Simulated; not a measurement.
# Ca4S4, r2SCAN: a self-consistent calculation at fixed positions

Program: an electronic-structure code (development build), plane waves with its own PAW datasets. The cell is strained, with displaced atoms. It was generated, and needn't be a real material.

## Input

Lengths are in Å, energies in eV and positions fractional. Keys for the starting density, mixing and convergence are left out.

```yaml
crystal:
  lattice:
    - [-2.891921, 0.00569, 2.857306]
    - [2.655946, -5.527172, 2.609951]
    - [3.004917, 5.887523, 2.981681]
  atoms:
    - { symbol: Ca, position: [0.991782, 0.979325, 0.004369] }
    - { symbol: Ca, position: [0.000586, 0.481886, 0.472292] }
    - { symbol: Ca, position: [0.516772, 0.989019, 0.498992] }
    - { symbol: Ca, position: [0.500062, 0.521435, 0.987844] }
    - { symbol: S, position: [0.042981, 0.236173, 0.74595] }
    - { symbol: S, position: [0.021806, 0.751874, 0.237797] }
    - { symbol: S, position: [0.506103, 0.250102, 0.246579] }
    - { symbol: S, position: [0.452561, 0.741275, 0.754882] }
kpoints:
  mp_grid: { grid: [5, 3, 3], shift: [0.0, 0.5, 0.0] }
magnetization:
  spin_polarized: false
scf:
  occupations: { method: gaussian, width: 0.0816 }
  lower_state_search: "off"
hamiltonian:
  pseudopotentials: { kind: paw }
  xc: r2scan
basis:
  ecutwfc: 500
```

## Result

- Free energy: -10928.9553 eV per cell, -1366.1194 eV per atom (its zero depends on the PAW datasets)
- Energy extrapolated to zero smearing: -10928.9553 eV per cell
- Valence electrons: 64
- k-points at the start of the run: 23
- Spin: not polarised

Electrons near each atom are the smooth valence density's integral over a sphere (radii in Å: Ca 1.40, S 1.32). The spheres may overlap, only waves up to 11 Å⁻¹ are summed, and the values aren't ionic charges.

| Atom | Electrons |
|---|---|
| Ca 1 | 8.48 |
| Ca 2 | 8.44 |
| Ca 3 | 8.42 |
| Ca 4 | 8.49 |
| S 5 | 5.40 |
| S 6 | 5.47 |
| S 7 | 5.43 |
| S 8 | 5.45 |

Long-wave Fourier components of the smooth valence density, as the integral over the cell of the density times exp(-iG·r), in electrons:

| h k l | d, Å | Re | Im |
|---|---|---|---|
| 0 0 1 | 6.800 | 0.67 | -1.06 |
| 0 1 0 | 6.250 | 0.27 | 1.77 |
| 0 1 -1 | 5.690 | 0.09 | 2.44 |
| 1 0 0 | 4.065 | 0.02 | -1.64 |
| 0 1 1 | 3.966 | -0.32 | 3.08 |
| 0 1 -2 | 3.548 | 0.18 | 4.86 |
| 1 0 -1 | 3.502 | -1.56 | 1.31 |
| 1 0 1 | 3.476 | 1.68 | -2.00 |
| 1 -1 0 | 3.426 | -0.11 | 1.86 |
| 0 0 2 | 3.400 | 11.0 | 2.18 |
| 1 1 0 | 3.389 | 1.09 | 0.06 |
| 1 -1 1 | 3.313 | 11.4 | 0.54 |
| 0 2 -1 | 3.308 | -1.88 | -1.52 |
| 1 1 -1 | 3.302 | 11.6 | -0.29 |

This state isn't known to be the ground state.
